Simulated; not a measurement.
# PIr2, a composed functional: a self-consistent calculation at fixed positions

Program: an electronic-structure code (development build), plane waves with its own PAW datasets. The cell matches entry 1539075 of the Crystallography Open Database, at 0.975 times its volume per atom.

## Input

Lengths are in Å, energies in eV and positions fractional. Keys for the starting density, mixing and convergence are left out.

```yaml
crystal:
  lattice:
    - [0.0, 2.74846655, 2.74846655]
    - [2.74846655, 0.0, 2.74846655]
    - [2.74846655, 2.74846655, 0.0]
  atoms:
    - { symbol: P, position: [0.0, 0.0, 0.0] }
    - { symbol: Ir, position: [0.25, 0.25, 0.25], spin: 1.0 }
    - { symbol: Ir, position: [0.75, 0.75, 0.75], spin: 1.0 }
kpoints:
  mp_grid: { grid: [3, 3, 3], shift: [0, 0, 0] }
magnetization:
  spin_polarized: true
scf:
  occupations: { method: fermi_dirac }
hamiltonian:
  pseudopotentials: { kind: paw }
  xc: { exchange: pbe, correlation: pbe, exx: { coeff: 0.448 } }
basis:
  ecutwfc: 420
```

## Result

The hybrid ran on the mesh above. Its free energy and density were then corrected to a 6×6×6 mesh, by adding the change that a PBE run showed between the two meshes.

- Free energy: -24625.8275 eV per cell, -8208.6092 eV per atom (its zero depends on the PAW datasets)
- Valence electrons: 39
- k-points at the start of the run: 4
- Spin: collinear
- Total spin moment of the cell: about 0.1 μB

Electrons near each atom are the smooth valence density's integral over a sphere (radii in Å: P 1.39, Ir 1.40). The spheres may overlap, only waves up to 11 Å⁻¹ are summed, and the values aren't ionic charges. The spin moments are the program's own, from other spheres that don't overlap.

| Atom | Electrons | Spin moment, μB |
|---|---|---|
| P 1 | 5.85 | 0.01 |
| Ir 2 | 16.47 | 0.02 |
| Ir 3 | 16.47 | 0.02 |

Long-wave Fourier components of the smooth valence density, as its integral over the cell times exp(-iG·r), in electrons:

| h k l | d, Å | Re | Im |
|---|---|---|---|
| 0 0 1 | 3.174 | 1.89 | 0.00 |
| 0 1 0 | 3.174 | 1.89 | 0.00 |
| 1 0 0 | 3.174 | 1.89 | 0.00 |
| 1 1 1 | 3.174 | 1.89 | 0.00 |
| 0 1 1 | 2.748 | -16.8 | 0.00 |
| 1 0 1 | 2.748 | -16.8 | 0.00 |
| 1 1 0 | 2.748 | -16.8 | 0.00 |
| 0 1 -1 | 1.944 | 10.9 | 0.00 |
| 1 0 -1 | 1.944 | 10.9 | 0.00 |
| 1 1 2 | 1.944 | 10.9 | 0.00 |
| 1 2 1 | 1.944 | 10.9 | 0.00 |
| 1 -1 0 | 1.944 | 10.9 | 0.00 |
| 2 1 1 | 1.944 | 10.9 | 0.00 |
| 0 1 2 | 1.657 | -0.22 | 0.00 |

A later search on this cell and these settings reached a state 13 meV per atom lower, so the state above isn't the ground state.
